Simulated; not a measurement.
# Rh4Si4Nb4, r2SCAN: a self-consistent calculation at fixed positions

Program: an electronic-structure code (development build), plane waves with its own PAW datasets. The cell matches entry 1522283 of the Crystallography Open Database, at 1.034 times its volume per atom.

## Input

Lengths are in Å, energies in eV and positions fractional. Keys for the starting density, mixing and convergence are left out.

```yaml
crystal:
  lattice:
    - [6.44815107, 0.0, 0.0]
    - [0.0, 3.78535594, 0.0]
    - [0.0, 0.0, 7.36541472]
  atoms:
    - { symbol: Rh, position: [0.1456, 0.25, 0.5617] }
    - { symbol: Rh, position: [0.3544, 0.75, 0.0617] }
    - { symbol: Rh, position: [0.6456, 0.25, 0.9383] }
    - { symbol: Rh, position: [0.8544, 0.75, 0.4383] }
    - { symbol: Si, position: [0.7693, 0.25, 0.6284] }
    - { symbol: Si, position: [0.7307, 0.75, 0.1284] }
    - { symbol: Si, position: [0.2693, 0.25, 0.8716] }
    - { symbol: Si, position: [0.2307, 0.75, 0.3716] }
    - { symbol: Nb, position: [0.0257, 0.25, 0.1735] }
    - { symbol: Nb, position: [0.4743, 0.75, 0.6735] }
    - { symbol: Nb, position: [0.5257, 0.25, 0.3265] }
    - { symbol: Nb, position: [0.9743, 0.75, 0.8265] }
kpoints:
  mp_grid: { grid: [3, 5, 3], shift: [0.0, 0.5, 0.0] }
magnetization:
  spin_polarized: false
scf:
  occupations: { method: fermi_dirac, width: 0.0162 }
  lower_state_search: "off"
hamiltonian:
  pseudopotentials: { kind: paw }
  xc: r2scan
basis:
  ecutwfc: 500
```

## Result

- Free energy: -46482.9357 eV per cell, -3873.5780 eV per atom (its zero depends on the PAW datasets)
- Energy extrapolated to zero smearing: -46482.9337 eV per cell
- Valence electrons: 136
- k-points at the start of the run: 12
- Spin: not polarised

Electrons near each atom are the smooth valence density's integral over a sphere (radii in Å: Rh 1.40, Si 1.40, Nb 1.40). The spheres may overlap, only waves up to 11 Å⁻¹ are summed, and the values aren't ionic charges.

| Atom | Electrons |
|---|---|
| Rh 1 | 16.64 |
| Rh 2 | 16.64 |
| Rh 3 | 16.64 |
| Rh 4 | 16.64 |
| Si 5 | 4.00 |
| Si 6 | 4.00 |
| Si 7 | 4.00 |
| Si 8 | 4.00 |
| Nb 9 | 11.25 |
| Nb 10 | 11.25 |
| Nb 11 | 11.25 |
| Nb 12 | 11.25 |

Long-wave Fourier components of the smooth valence density, as its integral over the cell times exp(-iG·r), in electrons:

| h k l | d, Å | Re | Im |
|---|---|---|---|
| 1 0 1 | 4.852 | -14.6 | 0.00 |
| 1 0 -1 | 4.852 | -14.6 | 0.00 |
| 0 0 2 | 3.683 | 16.5 | 0.00 |
| 0 1 1 | 3.367 | -4.95 | 0.00 |
| 0 1 -1 | 3.367 | 4.95 | 0.00 |
| 2 0 0 | 3.224 | 10.8 | 0.00 |
| 1 0 2 | 3.198 | -23.8 | 0.00 |
| 1 0 -2 | 3.198 | 23.8 | 0.00 |
| 1 1 1 | 2.984 | 26.4 | 0.00 |
| 1 1 -1 | 2.984 | 26.4 | 0.00 |
| 1 -1 1 | 2.984 | -26.4 | 0.00 |
| 1 -1 -1 | 2.984 | -26.4 | 0.00 |
| 2 0 1 | 2.954 | 7.32 | 0.00 |
| 2 0 -1 | 2.954 | -7.32 | 0.00 |

This state isn't known to be the ground state.
